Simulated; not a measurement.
# Bi2O9PbNb2, PBEsol: a self-consistent calculation at fixed positions

Program: an electronic-structure code (development build), plane waves with its own PAW datasets. The cell matches entry 1534180 of the Crystallography Open Database, at 0.974 times its volume per atom.

## Input

Lengths are in Å, energies in eV and positions fractional. Keys for the starting density, mixing and convergence are left out.

```yaml
crystal:
  lattice:
    - [0.0, 2.72760248, 12.65413251]
    - [2.72215024, 0.0, 12.65413251]
    - [2.72215024, 2.72760248, 0.0]
  atoms:
    - { symbol: Bi, position: [0.202, 0.202, 0.798] }
    - { symbol: Bi, position: [0.798, 0.798, 0.202] }
    - { symbol: O, position: [0.25, 0.25, 0.25] }
    - { symbol: O, position: [0.5, 0.5, 0.5] }
    - { symbol: Pb, position: [0.0, 0.0, 0.0] }
    - { symbol: O, position: [0.088, 0.088, 0.412] }
    - { symbol: O, position: [0.412, 0.412, 0.088] }
    - { symbol: Nb, position: [0.412, 0.412, 0.588] }
    - { symbol: Nb, position: [0.588, 0.588, 0.412] }
    - { symbol: O, position: [0.324, 0.324, 0.676] }
    - { symbol: O, position: [0.676, 0.676, 0.324] }
    - { symbol: O, position: [0.912, 0.912, 0.588] }
    - { symbol: O, position: [0.588, 0.588, 0.912] }
    - { symbol: O, position: [0.75, 0.75, 0.75] }
kpoints:
  mp_grid: { grid: [5, 5, 5], shift: [0.0, 0.0, 0.0] }
magnetization:
  spin_polarized: false
scf:
  occupations: { method: fermi_dirac, width: 0.0849 }
  lower_state_search: "off"
hamiltonian:
  pseudopotentials: { kind: paw }
  xc: pbesol
basis:
  ecutwfc: 420
```

## Result

- Free energy: -50279.7305 eV per cell, -3591.4093 eV per atom (its zero depends on the PAW datasets)
- Energy extrapolated to zero smearing: -50279.7147 eV per cell
- Valence electrons: 124
- k-points at the start of the run: 27
- Spin: not polarised

Electrons near each atom are the smooth valence density's integral over a sphere (radii in Å: Bi 1.40, O 0.95, Pb 1.40, Nb 1.40). The spheres may overlap, only waves up to 11 Å⁻¹ are summed, and the values aren't ionic charges.

| Atom | Electrons |
|---|---|
| Bi 1 | 12.66 |
| Bi 2 | 12.66 |
| O 3 | 5.67 |
| O 4 | 5.60 |
| Pb 5 | 11.77 |
| O 6 | 5.77 |
| O 7 | 5.77 |
| Nb 8 | 12.06 |
| Nb 9 | 12.06 |
| O 10 | 5.48 |
| O 11 | 5.48 |
| O 12 | 5.77 |
| O 13 | 5.77 |
| O 14 | 5.67 |

Long-wave Fourier components of the smooth valence density, as its integral over the cell times exp(-iG·r), in electrons:

| h k l | d, Å | Re | Im |
|---|---|---|---|
| 1 1 0 | 12.654 | -1.61 | 0.00 |
| 2 2 0 | 6.327 | 7.87 | 0.00 |
| 3 3 0 | 4.218 | -18.5 | 0.00 |
| 0 0 1 | 3.810 | -8.75 | 0.00 |
| 0 1 0 | 3.810 | -8.75 | 0.00 |
| 1 0 0 | 3.810 | -8.75 | 0.00 |
| 1 1 1 | 3.810 | -8.75 | 0.00 |
| 1 1 -1 | 3.505 | 0.37 | 0.00 |
| 1 2 0 | 3.505 | 0.37 | 0.00 |
| 2 1 0 | 3.505 | 0.37 | 0.00 |
| 2 2 1 | 3.505 | 0.37 | 0.00 |
| 4 4 0 | 3.163 | -7.80 | 0.00 |
| 2 2 -1 | 3.066 | 25.0 | 0.00 |
| 2 3 0 | 3.066 | 25.0 | 0.00 |

This state isn't known to be the ground state.
